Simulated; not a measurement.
# Li, PBE0: a self-consistent calculation at fixed positions

Program: an electronic-structure code (development build), plane waves with its own PAW datasets. The cell is a known structure type with other elements put in, at an estimated volume. It was generated, and needn't be a real material.

## Input

Lengths are in Å, energies in eV and positions fractional. Keys for the starting density, mixing and convergence are left out.

```yaml
crystal:
  lattice:
    - [-1.511251, 1.511251, 1.511251]
    - [1.511251, -1.511251, 1.511251]
    - [1.511251, 1.511251, -1.511251]
  atoms:
    - { symbol: Li, position: [0.0, 0.0, 0.0] }
kpoints:
  mp_grid: { grid: [5, 5, 5], shift: [0, 0, 0] }
magnetization:
  spin_polarized: false
scf:
  occupations: { method: methfessel_paxton, width: 0.142 }
hamiltonian:
  pseudopotentials: { kind: paw }
  xc: pbe0
basis:
  ecutwfc: 420
```

## Result

The hybrid ran on the mesh above. Its free energy and density were then corrected to a 8×8×8 mesh, by adding the change that a PBE run showed between the two meshes.

- Free energy: -204.5561 eV per cell, -204.5561 eV per atom (its zero depends on the PAW datasets)
- Valence electrons: 3
- k-points at the start of the run: 10
- Spin: not polarised

Electrons near each atom are the smooth valence density's integral over a sphere (radii in Å: Li 1.40). The spheres may overlap, only waves up to 11 Å⁻¹ are summed, and the values aren't ionic charges.

| Atom | Electrons |
|---|---|
| Li 1 | 2.78 |

Long-wave Fourier components of the smooth valence density, as its integral over the cell times exp(-iG·r), in electrons:

| h k l | d, Å | Re | Im |
|---|---|---|---|
| 0 0 1 | 2.137 | 1.53 | 0.00 |
| 0 1 0 | 2.137 | 1.53 | 0.00 |
| 0 1 -1 | 2.137 | 1.53 | 0.00 |
| 1 0 0 | 2.137 | 1.53 | 0.00 |
| 1 0 -1 | 2.137 | 1.53 | 0.00 |
| 1 -1 0 | 2.137 | 1.53 | 0.00 |
| 1 1 -1 | 1.511 | 1.25 | 0.00 |
| 1 -1 1 | 1.511 | 1.25 | 0.00 |
| 1 -1 -1 | 1.511 | 1.25 | 0.00 |
| 0 1 1 | 1.234 | 1.00 | 0.00 |
| 0 1 -2 | 1.234 | 1.00 | 0.00 |
| 0 2 -1 | 1.234 | 1.00 | 0.00 |
| 1 0 1 | 1.234 | 1.00 | 0.00 |
| 1 0 -2 | 1.234 | 1.00 | 0.00 |

This state isn't known to be the ground state.
